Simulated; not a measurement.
# Co3Cr3As3, a composed functional: a self-consistent calculation at fixed positions

Program: an electronic-structure code (development build), plane waves with its own PAW datasets. The cell is a known structure type with other elements put in, then strained and with its atoms displaced. It was generated, and needn't be a real material.

## Input

Lengths are in Å, energies in eV and positions fractional. Keys for the starting density, mixing and convergence are left out.

```yaml
crystal:
  lattice:
    - [6.438617, 0.001867, 0.001085]
    - [-3.217691, 5.610379, 0.006162]
    - [0.000632, 0.004509, 3.756562]
  atoms:
    - { symbol: Co, position: [0.232377, 0.983011, 0.969463] }
    - { symbol: Co, position: [0.729273, 0.737329, 0.033808] }
    - { symbol: Co, position: [0.016198, 0.268085, 0.986688] }
    - { symbol: Cr, position: [0.600961, 0.017472, 0.517855] }
    - { symbol: Cr, position: [0.368989, 0.401917, 0.506518] }
    - { symbol: Cr, position: [0.998647, 0.590857, 0.49772] }
    - { symbol: As, position: [0.99842, 0.00994, 0.48485] }
    - { symbol: As, position: [0.346207, 0.679586, 0.018479] }
    - { symbol: As, position: [0.646084, 0.309184, 0.928273] }
kpoints:
  mp_grid: { grid: [2, 2, 4], shift: [0, 0, 0] }
magnetization:
  spin_polarized: false
scf:
  occupations: { method: fermi_dirac, width: 0.128 }
hamiltonian:
  pseudopotentials: { kind: paw }
  xc: { exchange: pbesol, correlation: pbesol, exx: { coeff: 0.154 } }
basis:
  ecutwfc: 420
```

## Result

The hybrid ran on the mesh above. Its free energy and density were then corrected to a 3×3×5 mesh, by adding the change that a PBEsol run showed between the two meshes.

- Free energy: -39810.6859 eV per cell, -4423.4095 eV per atom (its zero depends on the PAW datasets)
- Valence electrons: 138
- k-points at the start of the run: 12
- Spin: not polarised

Electrons near each atom are the smooth valence density's integral over a sphere (radii in Å: Co 1.39, Cr 1.40, As 1.40). The spheres may overlap, only waves up to 11 Å⁻¹ are summed, and the values aren't ionic charges.

| Atom | Electrons |
|---|---|
| Co 1 | 16.77 |
| Co 2 | 16.70 |
| Co 3 | 16.76 |
| Cr 4 | 13.19 |
| Cr 5 | 13.15 |
| Cr 6 | 12.99 |
| As 7 | 14.38 |
| As 8 | 14.34 |
| As 9 | 14.27 |

Long-wave Fourier components of the smooth valence density, as its integral over the cell times exp(-iG·r), in electrons:

| h k l | d, Å | Re | Im |
|---|---|---|---|
| 0 1 0 | 5.611 | 6.99 | -1.31 |
| 1 0 0 | 5.586 | 6.85 | -3.48 |
| 1 -1 0 | 5.583 | 6.18 | 3.85 |
| 0 0 1 | 3.757 | 19.6 | 4.96 |
| 1 1 0 | 3.235 | 3.82 | -6.10 |
| 1 -2 0 | 3.234 | 2.39 | -10.6 |
| 2 -1 0 | 3.219 | 7.79 | 2.76 |
| 0 1 1 | 3.125 | 7.69 | 5.18 |
| 1 0 1 | 3.119 | -4.18 | -3.85 |
| 0 1 -1 | 3.118 | -10.6 | 2.46 |
| 1 -1 -1 | 3.118 | -6.54 | 5.42 |
| 1 -1 1 | 3.115 | 4.98 | -6.39 |
| 1 0 -1 | 3.115 | -4.97 | 1.34 |
| 0 2 0 | 2.806 | -0.33 | -0.40 |

This state isn't known to be the ground state.
